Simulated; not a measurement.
# Cu2S2Fe2O2, PBE: a self-consistent calculation at fixed positions

Program: an electronic-structure code (development build), plane waves with its own PAW datasets. The cell matches entry 7129253 of the Crystallography Open Database, at 1.049 times its volume per atom.

## Input

Lengths are in Å, energies in eV and positions fractional. Keys for the starting density, mixing and convergence are left out.

```yaml
crystal:
  lattice:
    - [3.883253, 0.0, 0.0]
    - [0.0, 3.883253, 0.0]
    - [0.0, 0.0, 8.783779]
  atoms:
    - { symbol: Cu, position: [0.75, 0.25, 0.5] }
    - { symbol: Cu, position: [0.25, 0.75, 0.5] }
    - { symbol: S, position: [0.25, 0.25, 0.3442] }
    - { symbol: S, position: [0.75, 0.75, 0.6558] }
    - { symbol: Fe, position: [0.25, 0.75, 0.0] }
    - { symbol: Fe, position: [0.75, 0.25, 0.0] }
    - { symbol: O, position: [0.25, 0.25, 0.9256] }
    - { symbol: O, position: [0.75, 0.75, 0.0744] }
kpoints:
  mp_grid: { grid: [5, 5, 2], shift: [0.5, 0.5, 0.5] }
magnetization:
  spin_polarized: false
scf:
  occupations: { method: fermi_dirac }
  lower_state_search: "off"
hamiltonian:
  pseudopotentials: { kind: paw }
  xc: pbe
basis:
  ecutwfc: 420
```

## Result

- Free energy: -25146.1481 eV per cell, -3143.2685 eV per atom (its zero depends on the PAW datasets)
- Energy extrapolated to zero smearing: -25145.9180 eV per cell
- Valence electrons: 94
- k-points at the start of the run: 6
- Spin: not polarised

Electrons near each atom are the smooth valence density's integral over a sphere (radii in Å: Cu 1.40, S 1.32, Fe 1.40, O 0.95). The spheres may overlap, only waves up to 11 Å⁻¹ are summed, and the values aren't ionic charges.

| Atom | Electrons |
|---|---|
| Cu 1 | 18.61 |
| Cu 2 | 18.61 |
| S 3 | 5.27 |
| S 4 | 5.27 |
| Fe 5 | 15.59 |
| Fe 6 | 15.59 |
| O 7 | 5.56 |
| O 8 | 5.56 |

Long-wave Fourier components of the smooth valence density, as its integral over the cell times exp(-iG·r), in electrons:

| h k l | d, Å | Re | Im |
|---|---|---|---|
| 0 0 1 | 8.784 | -1.92 | 0.00 |
| 0 0 2 | 4.392 | 62.7 | 0.00 |
| 0 1 1 | 3.552 | -1.08 | 0.00 |
| 0 1 -1 | 3.552 | 1.08 | 0.00 |
| 1 0 1 | 3.552 | -1.08 | 0.00 |
| 1 0 -1 | 3.552 | 1.08 | 0.00 |
| 0 0 3 | 2.928 | -0.15 | 0.00 |
| 0 1 2 | 2.909 | 11.5 | 0.00 |
| 0 1 -2 | 2.909 | -11.5 | 0.00 |
| 1 0 2 | 2.909 | 11.5 | 0.00 |
| 1 0 -2 | 2.909 | -11.5 | 0.00 |
| 1 1 0 | 2.746 | 36.7 | 0.00 |
| 1 -1 0 | 2.746 | -36.7 | 0.00 |
| 1 1 1 | 2.621 | -11.1 | 0.00 |

This state isn't known to be the ground state.
